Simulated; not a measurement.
# Na2Ge2Al2, PBE: a self-consistent calculation at fixed positions

Program: an electronic-structure code (development build), plane waves with its own PAW datasets. The cell is strained, with displaced atoms. It was generated, and needn't be a real material.

## Input

Lengths are in Å, energies in eV and positions fractional. Keys for the starting density, mixing and convergence are left out.

```yaml
crystal:
  lattice:
    - [4.086834, 0.014639, 0.009489]
    - [0.014639, 4.114882, 0.020301]
    - [0.016924, 0.03621, 7.430034]
  atoms:
    - { symbol: Na, position: [0.254009, 0.242494, 0.623606] }
    - { symbol: Na, position: [0.730013, 0.744029, 0.383665] }
    - { symbol: Ge, position: [0.226252, 0.253702, 0.214412] }
    - { symbol: Ge, position: [0.723462, 0.749539, 0.780783] }
    - { symbol: Al, position: [0.755698, 0.253869, 0.999607] }
    - { symbol: Al, position: [0.213957, 0.73137, 0.987948] }
kpoints:
  mp_grid: { grid: [5, 5, 3], shift: [0.5, 0.0, 0.0] }
magnetization:
  spin_polarized: false
scf:
  occupations: { method: fermi_dirac }
  lower_state_search: "off"
hamiltonian:
  pseudopotentials: { kind: paw }
  xc: pbe
basis:
  ecutwfc: 420
```

## Result

- Free energy: -12638.7942 eV per cell, -2106.4657 eV per atom (its zero depends on the PAW datasets)
- Energy extrapolated to zero smearing: -12638.7748 eV per cell
- Valence electrons: 52
- k-points at the start of the run: 38
- Spin: not polarised

Electrons near each atom are the smooth valence density's integral over a sphere (radii in Å: Na 1.40, Ge 1.40, Al 1.40). The spheres may overlap, only waves up to 11 Å⁻¹ are summed, and the values aren't ionic charges.

| Atom | Electrons |
|---|---|
| Na 1 | 8.31 |
| Na 2 | 8.30 |
| Ge 3 | 13.04 |
| Ge 4 | 13.09 |
| Al 5 | 2.18 |
| Al 6 | 2.18 |

Long-wave Fourier components of the smooth valence density, as the integral over the cell of the density times exp(-iG·r), in electrons:

| h k l | d, Å | Re | Im |
|---|---|---|---|
| 0 0 1 | 7.430 | -2.16 | 0.54 |
| 0 1 0 | 4.115 | -0.41 | 0.00 |
| 1 0 0 | 4.087 | -0.97 | -0.05 |
| 0 0 2 | 3.715 | -17.1 | -0.50 |
| 0 1 1 | 3.615 | -11.6 | 0.06 |
| 1 0 1 | 3.588 | -9.91 | -3.30 |
| 0 1 -1 | 3.585 | 11.1 | -1.17 |
| 1 0 -1 | 3.574 | 12.0 | 2.33 |
| 1 1 0 | 2.910 | -31.1 | -3.90 |
| 1 -1 0 | 2.889 | 30.9 | 3.25 |
| 0 1 2 | 2.771 | -20.2 | -0.12 |
| 1 0 2 | 2.755 | -19.8 | -1.42 |
| 0 1 -2 | 2.744 | 20.4 | 0.80 |
| 1 0 -2 | 2.743 | 20.2 | 2.17 |

This state isn't known to be the ground state.
